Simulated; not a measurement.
# Ni3VN, r2SCAN: a self-consistent calculation at fixed positions

Program: an electronic-structure code (development build), plane waves with its own PAW datasets. The cell is a known structure type with other elements put in, at an estimated volume. It was generated, and needn't be a real material.

## Input

Lengths are in Å, energies in eV and positions fractional. Keys for the starting density, mixing and convergence are left out.

```yaml
crystal:
  lattice:
    - [3.76179238, 0.0, 0.0]
    - [0.0, 3.76179238, 0.0]
    - [0.0, 0.0, 3.76179238]
  atoms:
    - { symbol: Ni, position: [0.0, 0.5, 0.5] }
    - { symbol: Ni, position: [0.5, 0.0, 0.5] }
    - { symbol: Ni, position: [0.5, 0.5, 0.0] }
    - { symbol: V, position: [0.0, 0.0, 0.0] }
    - { symbol: "N", position: [0.5, 0.5, 0.5] }
kpoints:
  mp_grid: { grid: [5, 5, 5], shift: [0.0, 0.0, 0.0] }
magnetization:
  spin_polarized: false
scf:
  occupations: { method: gaussian, width: 0.017 }
  lower_state_search: "off"
hamiltonian:
  pseudopotentials: { kind: paw }
  xc: r2scan
basis:
  ecutwfc: 500
```

## Result

- Free energy: -20836.8335 eV per cell, -4167.3667 eV per atom (its zero depends on the PAW datasets)
- Energy extrapolated to zero smearing: -20836.8324 eV per cell
- Valence electrons: 72
- k-points at the start of the run: 10
- Spin: not polarised

Electrons near each atom are the smooth valence density's integral over a sphere (radii in Å: Ni 1.38, V 1.40, N 1.02). The spheres may overlap, only waves up to 11 Å⁻¹ are summed, and the values aren't ionic charges.

| Atom | Electrons |
|---|---|
| Ni 1 | 18.41 |
| Ni 2 | 18.41 |
| Ni 3 | 18.41 |
| V 4 | 12.06 |
| N 5 | 5.24 |

Long-wave Fourier components of the smooth valence density, as its integral over the cell times exp(-iG·r), in electrons:

| h k l | d, Å | Re | Im |
|---|---|---|---|
| 0 0 1 | 3.762 | -9.19 | 0.00 |
| 0 1 0 | 3.762 | -9.19 | 0.00 |
| 1 0 0 | 3.762 | -9.19 | 0.00 |
| 0 1 1 | 2.660 | -2.33 | 0.00 |
| 0 1 -1 | 2.660 | -2.33 | 0.00 |
| 1 0 1 | 2.660 | -2.33 | 0.00 |
| 1 0 -1 | 2.660 | -2.33 | 0.00 |
| 1 1 0 | 2.660 | -2.33 | 0.00 |
| 1 -1 0 | 2.660 | -2.33 | 0.00 |
| 1 1 1 | 2.172 | 37.4 | 0.00 |
| 1 1 -1 | 2.172 | 37.4 | 0.00 |
| 1 -1 1 | 2.172 | 37.4 | 0.00 |
| 1 -1 -1 | 2.172 | 37.4 | 0.00 |
| 0 0 2 | 1.881 | 36.9 | 0.00 |

This state isn't known to be the ground state.
